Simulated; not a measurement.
# KF6RhRb2, PBEsol: a self-consistent calculation at fixed positions

Program: an electronic-structure code (development build), plane waves with its own PAW datasets. The cell is strained, with displaced atoms. It was generated, and needn't be a real material.

## Input

Lengths are in Å, energies in eV and positions fractional. Keys for the starting density, mixing and convergence are left out.

```yaml
crystal:
  lattice:
    - [0.018115, 4.429299, 4.417296]
    - [4.44967, -0.012231, 4.447642]
    - [4.431416, 4.441391, 0.006023]
  atoms:
    - { symbol: K, position: [0.54707, 0.441447, 0.503764] }
    - { symbol: F, position: [0.812387, 0.180601, 0.216695] }
    - { symbol: F, position: [0.231859, 0.792232, 0.210385] }
    - { symbol: F, position: [0.212194, 0.779473, 0.783693] }
    - { symbol: F, position: [0.753735, 0.220162, 0.79698] }
    - { symbol: F, position: [0.259739, 0.197505, 0.74291] }
    - { symbol: F, position: [0.759459, 0.799547, 0.212822] }
    - { symbol: Rh, position: [0.031502, 0.9794, 0.983144] }
    - { symbol: Rb, position: [0.205089, 0.247445, 0.249669] }
    - { symbol: Rb, position: [0.698171, 0.697182, 0.792531] }
kpoints:
  mp_grid: { grid: [4, 4, 4], shift: [0.5, 0.0, 0.0] }
magnetization:
  spin_polarized: false
scf:
  occupations: { method: fermi_dirac }
  lower_state_search: "off"
hamiltonian:
  pseudopotentials: { kind: paw }
  xc: pbesol
total_charge: -1
basis:
  ecutwfc: 420
```

## Result

- Free energy: -19088.8253 eV per cell, -1908.8825 eV per atom (its zero depends on the PAW datasets)
- Energy extrapolated to zero smearing: -19088.7532 eV per cell
- Valence electrons: 87
- k-points at the start of the run: 32
- Spin: not polarised

Electrons near each atom are the smooth valence density's integral over a sphere (radii in Å: K 1.40, F 0.96, Rh 1.40, Rb 1.40). The spheres may overlap, only waves up to 11 Å⁻¹ are summed, and the values aren't ionic charges.

| Atom | Electrons |
|---|---|
| K 1 | 8.03 |
| F 2 | 6.75 |
| F 3 | 6.75 |
| F 4 | 6.83 |
| F 5 | 6.72 |
| F 6 | 6.73 |
| F 7 | 6.71 |
| Rh 8 | 17.40 |
| Rb 9 | 7.47 |
| Rb 10 | 7.48 |

Long-wave Fourier components of the smooth valence density, as its integral over the cell times exp(-iG·r), in electrons:

| h k l | d, Å | Re | Im |
|---|---|---|---|
| 0 1 0 | 5.144 | 16.5 | -0.65 |
| 1 1 1 | 5.125 | 14.8 | 0.74 |
| 0 0 1 | 5.115 | 16.3 | 1.50 |
| 1 0 0 | 5.097 | 11.7 | -1.04 |
| 1 0 1 | 4.441 | 21.2 | -5.60 |
| 0 1 1 | 4.431 | 21.5 | 4.54 |
| 1 1 0 | 4.429 | 22.7 | -4.60 |
| 1 2 1 | 3.146 | 15.1 | 5.00 |
| 0 1 -1 | 3.145 | 14.8 | 7.73 |
| 1 1 2 | 3.137 | 14.9 | 6.07 |
| 1 -1 0 | 3.137 | 14.2 | -5.47 |
| 2 1 1 | 3.128 | 12.0 | 1.28 |
| 1 0 -1 | 3.120 | 13.7 | 2.66 |
| 1 -1 1 | 2.683 | 10.5 | -0.13 |

This state isn't known to be the ground state.
